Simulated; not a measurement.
# WO3H3, PBE: a self-consistent calculation at fixed positions

Program: an electronic-structure code (development build), plane waves with its own PAW datasets. The system is an isolated atom, molecule or cluster in a periodic box.

## Input

Lengths are in Å, energies in eV and positions fractional. Keys for the starting density, mixing and convergence are left out.

```yaml
crystal:
  lattice:
    - [14.88779, 0.0, 0.0]
    - [0.0, 14.88779, 0.0]
    - [0.0, 0.0, 14.88779]
  atoms:
    - { symbol: W, position: [0.5, 0.5, 0.5] }
    - { symbol: O, position: [0.650326866, 0.5, 0.5] }
    - { symbol: H, position: [0.677866211, 0.5, 0.559108838] }
    - { symbol: O, position: [0.424836567, 0.630186885, 0.5] }
    - { symbol: H, position: [0.411066894, 0.654036658, 0.559108838] }
    - { symbol: O, position: [0.424836567, 0.369813115, 0.5] }
    - { symbol: H, position: [0.411066894, 0.345963342, 0.559108838] }
kpoints:
  mp_grid: { grid: [1, 1, 1], shift: [0.0, 0.0, 0.0] }
magnetization:
  spin_polarized: false
scf:
  occupations: { method: fermi_dirac, width: 0.0616 }
  lower_state_search: "off"
hamiltonian:
  pseudopotentials: { kind: paw }
  xc: pbe
basis:
  ecutwfc: 420
```

## Result

- Free energy: -12127.8423 eV per cell, -1732.5489 eV per atom (its zero depends on the PAW datasets)
- Energy extrapolated to zero smearing: -12127.7573 eV per cell
- Valence electrons: 35
- k-points at the start of the run: 1
- Spin: not polarised

Electrons near each atom are the smooth valence density's integral over a sphere (radii in Å: W 1.40, O 0.95, H 0.66). The spheres may overlap, only waves up to 11 Å⁻¹ are summed, and the values aren't ionic charges.

| Atom | Electrons |
|---|---|
| W 1 | 11.72 |
| O 2 | 5.69 |
| H 3 | 1.03 |
| O 4 | 5.69 |
| H 5 | 1.03 |
| O 6 | 5.69 |
| H 7 | 1.03 |

Long-wave Fourier components of the smooth valence density, as its integral over the cell times exp(-iG·r), in electrons:

| h k l | d, Å | Re | Im |
|---|---|---|---|
| 0 0 1 | 14.888 | -34.1 | 0.80 |
| 0 1 0 | 14.888 | -29.6 | 0.00 |
| 1 0 0 | 14.888 | -29.6 | -0.74 |
| 0 1 1 | 10.527 | 28.8 | -0.59 |
| 0 1 -1 | 10.527 | 28.8 | 0.59 |
| 1 0 1 | 10.527 | 28.9 | 0.13 |
| 1 0 -1 | 10.527 | 28.8 | 1.32 |
| 1 1 0 | 10.527 | 25.0 | -1.37 |
| 1 -1 0 | 10.527 | 25.0 | -1.37 |
| 1 1 1 | 8.595 | -24.2 | 1.76 |
| 1 1 -1 | 8.595 | -24.3 | 0.92 |
| 1 -1 1 | 8.595 | -24.2 | 1.76 |
| 1 -1 -1 | 8.595 | -24.3 | 0.92 |
| 0 0 2 | 7.444 | 31.5 | -1.42 |

This state isn't known to be the ground state.
